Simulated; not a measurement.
# Sn15Y5Sm2In6, a composed functional: a self-consistent calculation at fixed positions

Program: an electronic-structure code (development build), plane waves with its own PAW datasets. The cell is a stack of two films. It was generated, and needn't be a real material.

## Input

Lengths are in Å, energies in eV and positions fractional. Keys for the starting density, mixing and convergence are left out.

```yaml
crystal:
  lattice:
    - [4.634882, 0.010078, -0.002635]
    - [0.010078, 4.623159, -0.000503]
    - [-0.0187, -0.003567, 32.824268]
  atoms:
    - { symbol: Sn, position: [0.628642, 0.550451, 0.041123] }
    - { symbol: Sn, position: [0.646499, 0.536886, 0.183216] }
    - { symbol: Sn, position: [0.635403, 0.519217, 0.318605] }
    - { symbol: Sn, position: [0.559891, 0.450859, 0.470689] }
    - { symbol: Sn, position: [0.599646, 0.587608, 0.604187] }
    - { symbol: Sn, position: [0.17907, 0.040948, 0.02956] }
    - { symbol: Sn, position: [0.09706, 0.022308, 0.187324] }
    - { symbol: Sn, position: [0.054847, 0.122193, 0.332718] }
    - { symbol: Sn, position: [0.156583, 0.088019, 0.47733] }
    - { symbol: Sn, position: [0.140037, 0.044168, 0.615038] }
    - { symbol: Sn, position: [0.167639, 0.518681, 0.111972] }
    - { symbol: Sn, position: [0.13167, 0.517394, 0.254873] }
    - { symbol: Sn, position: [0.173029, 0.502482, 0.389742] }
    - { symbol: Sn, position: [0.140985, 0.522333, 0.536997] }
    - { symbol: Sn, position: [0.167646, 0.415866, 0.672368] }
    - { symbol: "Y", position: [0.584429, 0.088924, 0.111744] }
    - { symbol: "Y", position: [0.657806, 0.043436, 0.236949] }
    - { symbol: "Y", position: [0.58283, 0.101571, 0.398726] }
    - { symbol: "Y", position: [0.614305, 0.067543, 0.538585] }
    - { symbol: "Y", position: [0.612124, 0.083381, 0.682155] }
    - { symbol: Sm, position: [0.633149, 0.180946, 0.813204] }
    - { symbol: Sm, position: [0.637911, 0.237043, 0.955287] }
    - { symbol: In, position: [0.571547, 0.661968, 0.7448] }
    - { symbol: In, position: [0.613697, 0.644729, 0.887049] }
    - { symbol: In, position: [0.183033, 0.11677, 0.758155] }
    - { symbol: In, position: [0.084075, 0.182909, 0.894875] }
    - { symbol: In, position: [0.118551, 0.644043, 0.835781] }
    - { symbol: In, position: [0.170383, 0.646491, 0.971044] }
kpoints:
  mp_grid: { grid: [4, 4, 1], shift: [0.0, 0.5, 0.0] }
magnetization:
  spin_polarized: false
scf:
  occupations: { method: fermi_dirac }
  lower_state_search: "off"
hamiltonian:
  pseudopotentials: { kind: paw }
  xc: { exchange: { slater: 0.84, rpw86: 0.16 }, correlation: pbesol }
basis:
  ecutwfc: 420
```

## Result

- Free energy: -155560.2833 eV per cell, -5555.7244 eV per atom (its zero depends on the PAW datasets)
- Energy extrapolated to zero smearing: -155559.2936 eV per cell
- Valence electrons: 375
- k-points at the start of the run: 8
- Spin: not polarised

Electrons near each atom are the smooth valence density's integral over a sphere (radii in Å: Sn 1.40, Y 1.40, Sm 1.40, In 1.40). The spheres may overlap, only waves up to 11 Å⁻¹ are summed, and the values aren't ionic charges.

| Atom | Electrons |
|---|---|
| Sn 1 | 12.25 |
| Sn 2 | 12.38 |
| Sn 3 | 12.28 |
| Sn 4 | 12.51 |
| Sn 5 | 12.28 |
| Sn 6 | 12.27 |
| Sn 7 | 12.42 |
| Sn 8 | 12.41 |
| Sn 9 | 12.48 |
| Sn 10 | 12.40 |
| Sn 11 | 12.29 |
| Sn 12 | 12.27 |
| Sn 13 | 12.43 |
| Sn 14 | 12.36 |
| Sn 15 | 12.53 |
| Y 16 | 8.92 |
| Y 17 | 9.11 |
| Y 18 | 9.01 |
| Y 19 | 9.01 |
| Y 20 | 9.08 |
| Sm 21 | 13.78 |
| Sm 22 | 13.81 |
| In 23 | 11.56 |
| In 24 | 11.58 |
| In 25 | 11.60 |
| In 26 | 11.55 |
| In 27 | 11.55 |
| In 28 | 11.59 |

Long-wave Fourier components of the smooth valence density, as its integral over the cell times exp(-iG·r), in electrons:

| h k l | d, Å | Re | Im |
|---|---|---|---|
| 0 0 1 | 32.824 | 2.26 | 3.27 |
| 0 0 2 | 16.412 | 1.46 | 1.34 |
| 0 0 3 | 10.941 | -5.17 | 9.98 |
| 0 0 4 | 8.206 | 0.84 | 0.61 |
| 0 0 5 | 6.565 | 7.38 | 1.48 |
| 0 0 6 | 5.471 | 15.7 | -4.93 |
| 0 0 7 | 4.689 | -18.4 | -11.6 |
| 1 0 0 | 4.635 | -9.97 | -23.7 |
| 0 1 0 | 4.623 | -27.5 | -36.3 |
| 1 0 -1 | 4.590 | -3.35 | 22.7 |
| 1 0 1 | 4.589 | 3.68 | -1.57 |
| 0 1 -1 | 4.578 | 0.32 | 1.45 |
| 0 1 1 | 4.578 | 0.54 | 22.9 |
| 1 0 -2 | 4.462 | 1.57 | -15.7 |

This state isn't known to be the ground state.
